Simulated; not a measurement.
# Au4F4H4I4, PBE: a self-consistent calculation at fixed positions

Program: an electronic-structure code (development build), plane waves with its own PAW datasets. The cell is a known structure type with other elements put in, then strained and with its atoms displaced. It was generated, and needn't be a real material.

## Input

Lengths are in Å, energies in eV and positions fractional. Keys for the starting density, mixing and convergence are left out.

```yaml
crystal:
  lattice:
    - [7.705585, -0.010866, -0.006418]
    - [-0.005847, 4.167596, -0.009531]
    - [-0.008589, -0.023704, 10.339976]
  atoms:
    - { symbol: Au, position: [0.820255, 0.253088, 0.582943] }
    - { symbol: Au, position: [0.674354, 0.769809, 0.084096] }
    - { symbol: Au, position: [0.331262, 0.259679, 0.922139] }
    - { symbol: Au, position: [0.188762, 0.753642, 0.416362] }
    - { symbol: F, position: [0.87592, 0.744255, 0.482694] }
    - { symbol: F, position: [0.612299, 0.243047, 0.977203] }
    - { symbol: F, position: [0.379191, 0.754331, 0.026754] }
    - { symbol: F, position: [0.119285, 0.261952, 0.530747] }
    - { symbol: H, position: [0.768158, 0.74353, 0.402611] }
    - { symbol: H, position: [0.740363, 0.234105, 0.909011] }
    - { symbol: H, position: [0.255144, 0.753824, 0.089627] }
    - { symbol: H, position: [0.242755, 0.243009, 0.593668] }
    - { symbol: I, position: [0.550846, 0.254617, 0.320255] }
    - { symbol: I, position: [0.956735, 0.759106, 0.830477] }
    - { symbol: I, position: [0.057988, 0.269276, 0.182957] }
    - { symbol: I, position: [0.452415, 0.753217, 0.680439] }
kpoints:
  mp_grid: { grid: [3, 4, 2], shift: [0.0, 0.0, 0.0] }
magnetization:
  spin_polarized: false
scf:
  occupations: { method: fermi_dirac }
  lower_state_search: "off"
hamiltonian:
  pseudopotentials: { kind: paw }
  xc: pbe
basis:
  ecutwfc: 420
```

## Result

- Free energy: -85935.6242 eV per cell, -5370.9765 eV per atom (its zero depends on the PAW datasets)
- Energy extrapolated to zero smearing: -85935.6027 eV per cell
- Valence electrons: 176
- k-points at the start of the run: 14
- Spin: not polarised

Electrons near each atom are the smooth valence density's integral over a sphere (radii in Å: Au 1.40, F 0.96, H 0.66, I 1.40). The spheres may overlap, only waves up to 11 Å⁻¹ are summed, and the values aren't ionic charges.

| Atom | Electrons |
|---|---|
| Au 1 | 17.56 |
| Au 2 | 17.57 |
| Au 3 | 17.60 |
| Au 4 | 17.54 |
| F 5 | 6.67 |
| F 6 | 6.68 |
| F 7 | 6.69 |
| F 8 | 6.68 |
| H 9 | 0.58 |
| H 10 | 0.53 |
| H 11 | 0.60 |
| H 12 | 0.60 |
| I 13 | 14.97 |
| I 14 | 14.97 |
| I 15 | 14.98 |
| I 16 | 14.98 |

Long-wave Fourier components of the smooth valence density, as its integral over the cell times exp(-iG·r), in electrons:

| h k l | d, Å | Re | Im |
|---|---|---|---|
| 0 0 1 | 10.340 | 0.97 | -0.88 |
| 1 0 0 | 7.706 | -2.85 | -1.30 |
| 1 0 -1 | 6.184 | -19.0 | -1.16 |
| 1 0 1 | 6.174 | -21.1 | 0.09 |
| 0 0 2 | 5.170 | 23.5 | -0.41 |
| 1 0 -2 | 4.296 | -26.5 | 0.19 |
| 1 0 2 | 4.290 | 25.3 | 0.63 |
| 0 1 0 | 4.168 | -0.11 | -0.01 |
| 0 1 -1 | 3.872 | 12.6 | -0.32 |
| 0 1 1 | 3.859 | -9.38 | 1.51 |
| 2 0 0 | 3.853 | 4.07 | -0.45 |
| 1 -1 0 | 3.670 | -2.36 | 2.21 |
| 1 1 0 | 3.661 | -1.10 | 2.62 |
| 2 0 -1 | 3.612 | 45.5 | -2.86 |

This state isn't known to be the ground state.
